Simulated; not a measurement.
# Cl8Th2, PBEsol: a self-consistent calculation at fixed positions

Program: an electronic-structure code (development build), plane waves with its own PAW datasets. The cell is strained, with displaced atoms. It was generated, and needn't be a real material.

## Input

Lengths are in Å, energies in eV and positions fractional. Keys for the starting density, mixing and convergence are left out.

```yaml
crystal:
  lattice:
    - [-4.4112, 4.386367, 3.845339]
    - [4.370254, -4.364362, 3.773778]
    - [4.324688, 4.277849, -3.820324]
  atoms:
    - { symbol: Cl, position: [0.353665, 0.794699, 0.552999] }
    - { symbol: Cl, position: [0.805718, 0.742343, 0.444156] }
    - { symbol: Cl, position: [0.735703, 0.794756, 0.939096] }
    - { symbol: Cl, position: [0.795728, 0.361681, 0.059821] }
    - { symbol: Cl, position: [0.6401, 0.197456, 0.433837] }
    - { symbol: Cl, position: [0.196208, 0.637023, 0.943199] }
    - { symbol: Cl, position: [0.26465, 0.195011, 0.051344] }
    - { symbol: Cl, position: [0.191564, 0.259952, 0.558327] }
    - { symbol: Th, position: [0.872415, 0.123516, 0.756139] }
    - { symbol: Th, position: [0.127397, 0.875157, 0.254812] }
kpoints:
  mp_grid: { grid: [3, 3, 3], shift: [0.0, 0.0, 0.0] }
magnetization:
  spin_polarized: false
scf:
  occupations: { method: cold, width: 0.0416 }
  lower_state_search: "off"
hamiltonian:
  pseudopotentials: { kind: paw }
  xc: pbesol
basis:
  ecutwfc: 420
```

## Result

- Free energy: -34620.0636 eV per cell, -3462.0064 eV per atom (its zero depends on the PAW datasets)
- Energy extrapolated to zero smearing: -34620.0636 eV per cell
- Valence electrons: 80
- k-points at the start of the run: 14
- Spin: not polarised

Electrons near each atom are the smooth valence density's integral over a sphere (radii in Å: Cl 1.28, Th 1.40). The spheres may overlap, only waves up to 11 Å⁻¹ are summed, and the values aren't ionic charges.

| Atom | Electrons |
|---|---|
| Cl 1 | 6.22 |
| Cl 2 | 6.20 |
| Cl 3 | 6.20 |
| Cl 4 | 6.21 |
| Cl 5 | 6.20 |
| Cl 6 | 6.21 |
| Cl 7 | 6.20 |
| Cl 8 | 6.20 |
| Th 9 | 8.39 |
| Th 10 | 8.41 |

Long-wave Fourier components of the smooth valence density, as its integral over the cell times exp(-iG·r), in electrons:

| h k l | d, Å | Re | Im |
|---|---|---|---|
| 1 -1 0 | 6.198 | -0.44 | -0.38 |
| 0 0 1 | 6.076 | 0.13 | -0.15 |
| 1 0 -1 | 5.760 | 10.0 | 0.08 |
| 1 0 0 | 5.737 | 10.8 | -0.01 |
| 0 1 -1 | 5.705 | -10.9 | -0.47 |
| 0 1 0 | 5.700 | 10.5 | 0.22 |
| 1 -1 -1 | 4.347 | 18.4 | -1.11 |
| 1 -1 1 | 4.331 | -18.1 | 0.57 |
| 1 1 -1 | 3.809 | -0.47 | 0.33 |
| 2 -1 -1 | 3.500 | -3.67 | 0.36 |
| 2 -1 0 | 3.491 | 2.69 | 0.43 |
| 1 -2 0 | 3.466 | 2.75 | -0.26 |
| 1 -2 1 | 3.463 | 3.52 | 0.06 |
| 1 0 -2 | 3.449 | 2.74 | -0.76 |

This state isn't known to be the ground state.
